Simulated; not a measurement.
# Fe2In4S8, r2SCAN: a self-consistent calculation at fixed positions

Program: an electronic-structure code (development build), plane waves with its own PAW datasets. The cell is disordered. It was generated, and needn't be a real material.

## Input

Lengths are in Å, energies in eV and positions fractional. Keys for the starting density, mixing and convergence are left out.

```yaml
crystal:
  lattice:
    - [6.035845, 0.334798, 0.407973]
    - [0.183856, 9.576571, -0.371596]
    - [-0.530277, -0.677793, 5.779064]
  atoms:
    - { symbol: Fe, position: [0.653964, 0.432742, 0.212666] }
    - { symbol: Fe, position: [0.393107, 0.701281, 0.374112] }
    - { symbol: In, position: [0.070604, 0.911042, 0.664964] }
    - { symbol: In, position: [0.161723, 0.222404, 0.569322] }
    - { symbol: In, position: [0.908804, 0.164199, 0.026867] }
    - { symbol: In, position: [0.586871, 0.001411, 0.481103] }
    - { symbol: S, position: [0.570782, 0.492951, 0.700085] }
    - { symbol: S, position: [0.401062, 0.743544, 0.89835] }
    - { symbol: S, position: [0.92501, 0.658213, 0.377574] }
    - { symbol: S, position: [0.95415, 0.601868, 0.863481] }
    - { symbol: S, position: [0.41667, 0.193711, 0.001761] }
    - { symbol: S, position: [0.773263, 0.870044, 0.031698] }
    - { symbol: S, position: [0.18584, 0.941759, 0.194793] }
    - { symbol: S, position: [0.184844, 0.424095, 0.240444] }
kpoints:
  mp_grid: { grid: [3, 2, 3], shift: [0.5, 0.5, 0.5] }
magnetization:
  spin_polarized: false
scf:
  occupations: { method: fermi_dirac, width: 0.0137 }
  lower_state_search: "off"
hamiltonian:
  pseudopotentials: { kind: paw }
  xc: r2scan
basis:
  ecutwfc: 500
```

## Result

- Free energy: -38653.5631 eV per cell, -2760.9688 eV per atom (its zero depends on the PAW datasets)
- Energy extrapolated to zero smearing: -38653.5592 eV per cell
- Valence electrons: 132
- k-points at the start of the run: 9
- Spin: not polarised

Electrons near each atom are the smooth valence density's integral over a sphere (radii in Å: Fe 1.40, In 1.40, S 1.32). The spheres may overlap, only waves up to 11 Å⁻¹ are summed, and the values aren't ionic charges.

| Atom | Electrons |
|---|---|
| Fe 1 | 14.85 |
| Fe 2 | 14.88 |
| In 3 | 11.31 |
| In 4 | 11.25 |
| In 5 | 11.28 |
| In 6 | 11.28 |
| S 7 | 4.94 |
| S 8 | 4.97 |
| S 9 | 4.99 |
| S 10 | 4.85 |
| S 11 | 5.07 |
| S 12 | 5.04 |
| S 13 | 5.13 |
| S 14 | 4.97 |

Long-wave Fourier components of the smooth valence density, as the integral over the cell of the density times exp(-iG·r), in electrons:

| h k l | d, Å | Re | Im |
|---|---|---|---|
| 0 1 0 | 9.446 | 4.81 | 3.76 |
| 1 0 0 | 6.042 | -2.99 | -3.24 |
| 0 0 1 | 5.770 | -8.68 | -15.9 |
| 0 1 -1 | 5.301 | -4.91 | -26.6 |
| 1 1 0 | 5.254 | 18.8 | -15.3 |
| 1 -1 0 | 4.940 | 6.64 | 1.80 |
| 0 2 0 | 4.723 | -0.13 | -1.13 |
| 0 1 1 | 4.617 | -4.39 | 4.61 |
| 1 0 -1 | 4.214 | 1.76 | -0.51 |
| 1 0 1 | 4.133 | 15.6 | 31.0 |
| 1 1 -1 | 4.100 | 15.2 | 10.7 |
| 0 2 -1 | 3.967 | -5.77 | 3.05 |
| 1 -1 1 | 3.879 | 4.40 | 4.14 |
| 1 2 0 | 3.850 | -10.1 | 19.2 |

This state isn't known to be the ground state. Spin polarisation was switched off, and a magnetic state may lie much lower.
